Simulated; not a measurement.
# Cl4Br2, a composed functional: a self-consistent calculation at fixed positions

Program: an electronic-structure code (development build), plane waves with its own PAW datasets. The cell is a known structure type with other elements put in, at an estimated volume, with no exact symmetry. It was generated, and needn't be a real material.

## Input

Lengths are in Å, energies in eV and positions fractional. Keys for the starting density, mixing and convergence are left out.

```yaml
crystal:
  lattice:
    - [-0.07683422, -0.10589256, 6.01345399]
    - [6.05206304, 0.03691142, -0.07768608]
    - [3.09869559, 5.7271927, -3.14490856]
  atoms:
    - { symbol: Cl, position: [0.090444, 0.085983, 0.219276] }
    - { symbol: Cl, position: [0.865554, 0.904988, 0.759388] }
    - { symbol: Cl, position: [0.381254, 0.316177, 0.777467] }
    - { symbol: Cl, position: [0.635551, 0.691835, 0.240244] }
    - { symbol: Br, position: [0.223659, 0.991501, 0.998123] }
    - { symbol: Br, position: [0.747474, 0.012504, 0.993127] }
kpoints:
  mp_grid: { grid: [4, 4, 3], shift: [0.0, 0.5, 0.0] }
magnetization:
  spin_polarized: false
scf:
  occupations: { method: fermi_dirac }
  lower_state_search: "off"
hamiltonian:
  pseudopotentials: { kind: paw }
  xc:
    exchange: { pbe: { weight: 1.0, kappa: 0.869, mu: 0.1727 } }
    correlation: pbesol
basis:
  ecutwfc: 420
```

## Result

- Free energy: -9812.2533 eV per cell, -1635.3756 eV per atom (its zero depends on the PAW datasets)
- Energy extrapolated to zero smearing: -9812.1167 eV per cell
- Valence electrons: 42
- k-points at the start of the run: 24
- Spin: not polarised

Electrons near each atom are the smooth valence density's integral over a sphere (radii in Å: Cl 1.28, Br 1.40). The spheres may overlap, only waves up to 11 Å⁻¹ are summed, and the values aren't ionic charges.

| Atom | Electrons |
|---|---|
| Cl 1 | 6.28 |
| Cl 2 | 6.20 |
| Cl 3 | 6.19 |
| Cl 4 | 6.17 |
| Br 5 | 6.27 |
| Br 6 | 6.39 |

Long-wave Fourier components of the smooth valence density, as its integral over the cell times exp(-iG·r), in electrons:

| h k l | d, Å | Re | Im |
|---|---|---|---|
| 0 0 1 | 5.653 | 13.3 | 0.34 |
| 1 0 -1 | 5.385 | 0.27 | 0.48 |
| 0 1 1 | 5.360 | 15.2 | -1.05 |
| 0 1 0 | 5.309 | 15.2 | 0.29 |
| 1 0 0 | 5.231 | 1.42 | 1.64 |
| 1 -1 -1 | 4.319 | 0.14 | -0.07 |
| 1 1 0 | 4.211 | 0.21 | 0.81 |
| 1 -1 -2 | 3.488 | -15.5 | -0.56 |
| 1 1 -1 | 3.404 | 15.9 | 0.60 |
| 1 -1 0 | 3.378 | 15.3 | 0.63 |
| 1 1 1 | 3.350 | -13.7 | -0.66 |
| 1 0 -2 | 3.244 | 0.20 | 0.09 |
| 0 1 2 | 3.215 | 3.40 | -1.52 |
| 0 1 -1 | 3.182 | 3.44 | -0.68 |

This state isn't known to be the ground state.
